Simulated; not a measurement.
# B3O6Bi, r2SCAN: a self-consistent calculation at fixed positions

Program: an electronic-structure code (development build), plane waves with its own PAW datasets. The cell is a crystal's, with a point defect. It was generated, and needn't be a real material. It carries a charge of +1 e.

## Input

Lengths are in Å, energies in eV and positions fractional. Keys for the starting density, mixing and convergence are left out.

```yaml
crystal:
  lattice:
    - [3.541464, 2.753425, 0.127781]
    - [3.330215, -2.452353, 0.105532]
    - [1.486657, 0.04621, -6.137962]
  atoms:
    - { symbol: B, position: [0.710623, 0.282062, 0.494106] }
    - { symbol: B, position: [0.307653, 0.223051, 0.277858] }
    - { symbol: O, position: [0.806237, 0.707816, 0.681737] }
    - { symbol: Bi, position: [0.997384, 0.026971, 0.97954] }
    - { symbol: B, position: [0.403544, 0.285138, 0.464525] }
    - { symbol: O, position: [0.666733, 0.61624, 0.527811] }
    - { symbol: O, position: [0.475634, 0.120808, 0.114142] }
    - { symbol: O, position: [0.874685, 0.517579, 0.886918] }
    - { symbol: O, position: [0.764976, 0.023437, 0.691473] }
    - { symbol: O, position: [0.96314, 0.219183, 0.30177] }
kpoints:
  mp_grid: { grid: [4, 5, 3], shift: [0.0, 0.5, 0.5] }
magnetization:
  spin_polarized: false
scf:
  occupations: { method: fermi_dirac }
  lower_state_search: "off"
hamiltonian:
  pseudopotentials: { kind: paw }
  xc: r2scan
total_charge: 1
basis:
  ecutwfc: 500
```

## Result

- Free energy: -16281.4178 eV per cell, -1628.1418 eV per atom (its zero depends on the PAW datasets)
- Energy extrapolated to zero smearing: -16281.3558 eV per cell
- Valence electrons: 59
- k-points at the start of the run: 31
- Spin: not polarised

Electrons near each atom are the smooth valence density's integral over a sphere (radii in Å: B 1.15, O 0.95, Bi 1.40). The spheres may overlap, only waves up to 11 Å⁻¹ are summed, and the values aren't ionic charges.

| Atom | Electrons |
|---|---|
| B 1 | 5.00 |
| B 2 | 5.10 |
| O 3 | 6.26 |
| Bi 4 | 12.76 |
| B 5 | 3.37 |
| O 6 | 5.94 |
| O 7 | 5.95 |
| O 8 | 5.82 |
| O 9 | 6.14 |
| O 10 | 5.87 |

Long-wave Fourier components of the smooth valence density, as the integral over the cell of the density times exp(-iG·r), in electrons:

| h k l | d, Å | Re | Im |
|---|---|---|---|
| 0 0 1 | 6.185 | 4.09 | 4.11 |
| 1 0 0 | 4.284 | 10.6 | 17.2 |
| 0 1 0 | 3.951 | 8.89 | -7.79 |
| 1 0 1 | 3.748 | -2.18 | -1.66 |
| 0 1 1 | 3.531 | -2.23 | -5.96 |
| 1 1 0 | 3.358 | -1.67 | -3.63 |
| 1 0 -1 | 3.332 | 21.0 | -10.1 |
| 1 1 1 | 3.238 | 0.32 | -0.99 |
| 0 1 -1 | 3.159 | 21.4 | -0.74 |
| 0 0 2 | 3.092 | 5.10 | -1.41 |
| 1 1 -1 | 2.729 | 5.99 | 3.10 |
| 1 0 2 | 2.671 | 2.60 | 9.04 |
| 1 -1 0 | 2.596 | 8.62 | -2.63 |
| 0 1 2 | 2.594 | 3.74 | -4.15 |

This state isn't known to be the ground state.
